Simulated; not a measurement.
# F6RbBr, BLYP: a self-consistent calculation at fixed positions

Program: an electronic-structure code (development build), plane waves with its own PAW datasets. The cell is a known structure type with other elements put in, at an estimated volume. It was generated, and needn't be a real material.

## Input

Lengths are in Å, energies in eV and positions fractional. Keys for the starting density, mixing and convergence are left out.

```yaml
crystal:
  lattice:
    - [5.166193, 0.0, 0.0]
    - [-0.584915, 5.132974, 0.0]
    - [-0.584915, -0.655356, 5.090969]
  atoms:
    - { symbol: F, position: [0.0778, 0.8089, 0.7042] }
    - { symbol: F, position: [0.7042, 0.0778, 0.8089] }
    - { symbol: F, position: [0.8089, 0.7042, 0.0778] }
    - { symbol: F, position: [0.9222, 0.1911, 0.2958] }
    - { symbol: F, position: [0.2958, 0.9222, 0.1911] }
    - { symbol: F, position: [0.1911, 0.2958, 0.9222] }
    - { symbol: Rb, position: [0.5, 0.5, 0.5] }
    - { symbol: Br, position: [0.0, 0.0, 0.0] }
kpoints:
  mp_grid: { grid: [4, 4, 4], shift: [0.5, 0.5, 0.5] }
magnetization:
  spin_polarized: false
scf:
  occupations: { method: fermi_dirac }
  lower_state_search: "off"
hamiltonian:
  pseudopotentials: { kind: paw }
  xc: blyp
basis:
  ecutwfc: 420
```

## Result

- Free energy: -10933.9464 eV per cell, -1366.7433 eV per atom (its zero depends on the PAW datasets)
- Energy extrapolated to zero smearing: -10933.9464 eV per cell
- Valence electrons: 58
- k-points at the start of the run: 12
- Spin: not polarised

Electrons near each atom are the smooth valence density's integral over a sphere (radii in Å: F 0.96, Rb 1.40, Br 1.40). The spheres may overlap, only waves up to 11 Å⁻¹ are summed, and the values aren't ionic charges.

| Atom | Electrons |
|---|---|
| F 1 | 6.70 |
| F 2 | 6.70 |
| F 3 | 6.70 |
| F 4 | 6.70 |
| F 5 | 6.70 |
| F 6 | 6.70 |
| Rb 7 | 7.42 |
| Br 8 | 7.74 |

Long-wave Fourier components of the smooth valence density, as its integral over the cell times exp(-iG·r), in electrons:

| h k l | d, Å | Re | Im |
|---|---|---|---|
| 0 0 1 | 5.091 | 10.4 | 0.00 |
| 0 1 0 | 5.091 | 10.4 | 0.00 |
| 1 0 0 | 5.091 | 10.4 | 0.00 |
| 0 1 -1 | 3.854 | 8.45 | 0.00 |
| 1 0 -1 | 3.854 | 8.45 | 0.00 |
| 1 -1 0 | 3.854 | 8.45 | 0.00 |
| 0 1 1 | 3.390 | 7.19 | 0.00 |
| 1 0 1 | 3.390 | 7.19 | 0.00 |
| 1 1 0 | 3.390 | 7.19 | 0.00 |
| 1 1 -1 | 3.073 | 3.37 | 0.00 |
| 1 -1 1 | 3.073 | 3.37 | 0.00 |
| 1 -1 -1 | 3.073 | 3.37 | 0.00 |
| 1 1 1 | 2.623 | -27.0 | 0.00 |
| 0 0 2 | 2.546 | -5.11 | 0.00 |

This state isn't known to be the ground state.
